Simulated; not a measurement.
# ZnPt, ωPBEh: a self-consistent calculation at fixed positions

Program: an electronic-structure code (development build), plane waves with its own PAW datasets. The cell is a known structure type with other elements put in, at an estimated volume. It was generated, and needn't be a real material.

## Input

Lengths are in Å, energies in eV and positions fractional. Keys for the starting density, mixing and convergence are left out.

```yaml
crystal:
  lattice:
    - [0.0, 2.84332, 2.84332]
    - [2.84332, 0.0, 2.84332]
    - [2.84332, 2.84332, 0.0]
  atoms:
    - { symbol: Zn, position: [0.25, 0.25, 0.25] }
    - { symbol: Pt, position: [0.0, 0.0, 0.0] }
kpoints:
  mp_grid: { grid: [3, 3, 3], shift: [0, 0, 0] }
magnetization:
  spin_polarized: false
scf:
  occupations: { method: gaussian, width: 0.1292 }
hamiltonian:
  pseudopotentials: { kind: paw }
  xc: wpbeh
basis:
  ecutwfc: 420
```

## Result

The hybrid ran on the mesh above. Its free energy and density were then corrected to a 6×6×6 mesh, by adding the change that a PBE run showed between the two meshes.

- Free energy: -15832.4207 eV per cell, -7916.2104 eV per atom (its zero depends on the PAW datasets)
- Valence electrons: 30
- k-points at the start of the run: 4
- Spin: not polarised

Electrons near each atom are the smooth valence density's integral over a sphere (radii in Å: Zn 1.40, Pt 1.40). The spheres may overlap, only waves up to 11 Å⁻¹ are summed, and the values aren't ionic charges.

| Atom | Electrons |
|---|---|
| Zn 1 | 11.46 |
| Pt 2 | 16.99 |

Long-wave Fourier components of the smooth valence density, as its integral over the cell times exp(-iG·r), in electrons:

| h k l | d, Å | Re | Im |
|---|---|---|---|
| 1 1 1 | 3.283 | 11.8 | 8.82 |
| 0 0 1 | 3.283 | 11.8 | -8.82 |
| 0 1 0 | 3.283 | 11.8 | -8.82 |
| 1 0 0 | 3.283 | 11.8 | -8.82 |
| 0 1 1 | 2.843 | 2.17 | 0.00 |
| 1 0 1 | 2.843 | 2.17 | 0.00 |
| 1 1 0 | 2.843 | 2.17 | 0.00 |
| 1 1 2 | 2.010 | 12.9 | 0.00 |
| 1 -1 0 | 2.010 | 12.9 | 0.00 |
| 0 1 -1 | 2.010 | 12.9 | 0.00 |
| 1 0 -1 | 2.010 | 12.9 | 0.00 |
| 1 2 1 | 2.010 | 12.9 | 0.00 |
| 2 1 1 | 2.010 | 12.9 | 0.00 |
| 0 2 1 | 1.715 | 4.69 | 5.57 |

This state isn't known to be the ground state.
